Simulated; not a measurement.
# CuCa3O, HSE06: a self-consistent calculation at fixed positions

Program: an electronic-structure code (development build), plane waves with its own PAW datasets. The cell is a known structure type with other elements put in, at an estimated volume. It was generated, and needn't be a real material.

## Input

Lengths are in Å, energies in eV and positions fractional. Keys for the starting density, mixing and convergence are left out.

```yaml
crystal:
  lattice:
    - [4.68424114, 0.0, 0.0]
    - [0.0, 4.68424114, 0.0]
    - [0.0, 0.0, 4.68424114]
  atoms:
    - { symbol: Cu, position: [0.5, 0.5, 0.5], spin: 1.0 }
    - { symbol: Ca, position: [0.5, 0.0, 0.0] }
    - { symbol: Ca, position: [0.0, 0.5, 0.0] }
    - { symbol: Ca, position: [0.0, 0.0, 0.5] }
    - { symbol: O, position: [0.0, 0.0, 0.0] }
kpoints:
  mp_grid: { grid: [2, 2, 2], shift: [0, 0, 0] }
magnetization:
  spin_polarized: true
scf:
  occupations: { method: fermi_dirac }
hamiltonian:
  pseudopotentials: { kind: paw }
  xc: hse06
basis:
  ecutwfc: 420
```

## Result

The hybrid ran on the mesh above. Its free energy and density were then corrected to a 4×4×4 mesh, by adding the change that a PBE run showed between the two meshes.

- Free energy: -12647.4057 eV per cell, -2529.4811 eV per atom (its zero depends on the PAW datasets)
- Valence electrons: 55
- k-points at the start of the run: 4
- Spin: collinear, with every site's spin moment under 0.01 μB

Electrons near each atom are the smooth valence density's integral over a sphere (radii in Å: Cu 1.40, Ca 1.40, O 0.95). The spheres may overlap, only waves up to 11 Å⁻¹ are summed, and the values aren't ionic charges.

| Atom | Electrons |
|---|---|
| Cu 1 | 18.32 |
| Ca 2 | 8.51 |
| Ca 3 | 8.51 |
| Ca 4 | 8.51 |
| O 5 | 5.74 |

Long-wave Fourier components of the smooth valence density, as its integral over the cell times exp(-iG·r), in electrons:

| h k l | d, Å | Re | Im |
|---|---|---|---|
| 0 0 1 | 4.684 | -4.15 | 0.00 |
| 0 1 0 | 4.684 | -4.15 | 0.00 |
| 1 0 0 | 4.684 | -4.15 | 0.00 |
| 0 1 1 | 3.312 | 14.0 | 0.00 |
| 0 1 -1 | 3.312 | 14.0 | 0.00 |
| 1 0 1 | 3.312 | 14.0 | 0.00 |
| 1 0 -1 | 3.312 | 14.0 | 0.00 |
| 1 1 0 | 3.312 | 14.0 | 0.00 |
| 1 -1 0 | 3.312 | 14.0 | 0.00 |
| 1 1 1 | 2.704 | -24.8 | 0.00 |
| 1 1 -1 | 2.704 | -24.8 | 0.00 |
| 1 -1 1 | 2.704 | -24.8 | 0.00 |
| 1 -1 -1 | 2.704 | -24.8 | 0.00 |
| 0 0 2 | 2.342 | 29.9 | 0.00 |

This state isn't known to be the ground state.
